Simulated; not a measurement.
# Mn2Sn2Ir2, PBE +U with spin-orbit coupling: a self-consistent calculation at fixed positions

Program: an electronic-structure code (development build), plane waves with its own PAW datasets. The cell is strained, with displaced atoms. It was generated, and needn't be a real material.

## Input

Lengths are in Å, energies in eV and positions fractional. Keys for the starting density, mixing and convergence are left out.

```yaml
crystal:
  lattice:
    - [-2.983793, 6.059802, 2.960019]
    - [2.958028, -0.003077, 2.940409]
    - [2.974588, 3.035117, -0.019638]
  atoms:
    - { symbol: Mn, position: [0.010814, 0.936062, 0.025927], spin: 4.5, spin_axis: [-0.4046, 0.8217, 0.40138] }
    - { symbol: Mn, position: [0.485238, 0.510224, 0.019102], spin: 4.5, spin_axis: [-0.4046, 0.8217, 0.40138] }
    - { symbol: Sn, position: [0.1248, 0.41823, 0.245077] }
    - { symbol: Sn, position: [0.630576, 0.867002, 0.264702] }
    - { symbol: Ir, position: [0.244132, 0.696976, 0.544496], spin: 1, spin_axis: [-0.4046, 0.8217, 0.40138] }
    - { symbol: Ir, position: [0.750817, 0.203504, 0.510058], spin: 1, spin_axis: [-0.4046, 0.8217, 0.40138] }
kpoints:
  mp_grid: { grid: [3, 5, 5], shift: [0.5, 0.5, 0.0] }
magnetization:
  noncollinear: true
  spin_orbit: true
scf:
  occupations: { method: fermi_dirac }
hamiltonian:
  pseudopotentials: { kind: paw_fr }
  xc: pbe
  hubbard:
    projectors: all-electron-ortho-atomic
    sites: [{ species: Mn, l: d, u_eff: 3.85 }]
basis:
  ecutwfc: 420
```

## Result

- Free energy: -43777.8610 eV per cell, -7296.3102 eV per atom (its zero depends on the PAW datasets)
- Energy extrapolated to zero smearing: -43777.8210 eV per cell
- Valence electrons: 92
- k-points at the start of the run: 75
- Spin: spinor wavefunctions
- Total spin moment of the cell: about (0.0, -0.1, 0.1) μB

Electrons near each atom are the smooth valence density's integral over a sphere (radii in Å: Mn 1.40, Sn 1.40, Ir 1.40). The spheres may overlap, only waves up to 11 Å⁻¹ are summed, and the values aren't ionic charges. The spin moments are the program's own, under a smooth weight round each atom that overlaps its neighbours', so an atom can show some of a neighbour's spin and they needn't add up to the total.

| Atom | Electrons | Spin moment (x, y, z), μB |
|---|---|---|
| Mn 1 | 14.50 | 0.40, 3.69, -0.66 |
| Mn 2 | 14.29 | -0.43, -3.76, 0.79 |
| Sn 3 | 13.13 | 0.01, 0.05, -0.01 |
| Sn 4 | 12.85 | 0.00, 0.00, 0.00 |
| Ir 5 | 16.18 | 0.01, 0.01, -0.01 |
| Ir 6 | 16.12 | 0.00, -0.01, 0.00 |

Eigenvalues of the Hubbard occupation matrices (spin and orbital together):

- Mn 1 3d: 0.05 0.06 0.09 0.22 0.26 0.96 0.97 0.97 0.98 0.99
- Mn 2 3d: 0.06 0.06 0.06 0.20 0.21 0.97 0.97 0.98 0.98 0.98

Long-wave Fourier components of the smooth valence density, as the integral over the cell of the density times exp(-iG·r), in electrons:

| h k l | d, Å | Re | Im |
|---|---|---|---|
| 1 0 0 | 6.910 | 1.00 | -1.89 |
| 1 0 1 | 3.651 | 2.78 | -3.76 |
| 0 1 1 | 3.580 | -0.65 | 5.62 |
| 0 1 0 | 3.567 | -3.22 | 7.40 |
| 0 0 1 | 3.465 | -0.63 | -17.5 |
| 2 0 0 | 3.455 | -1.18 | -18.3 |
| 1 -1 0 | 3.439 | -2.33 | 21.0 |
| 1 1 1 | 3.434 | 2.71 | 15.1 |
| 2 0 1 | 3.033 | 23.8 | -4.13 |
| 1 -1 -1 | 2.973 | 23.1 | -4.79 |
| 1 1 0 | 2.955 | 22.5 | 12.1 |
| 2 -1 0 | 2.748 | -3.73 | -5.44 |
| 1 0 -1 | 2.738 | -1.63 | -2.02 |
| 2 1 1 | 2.738 | 1.37 | 0.39 |

This state isn't known to be the ground state.
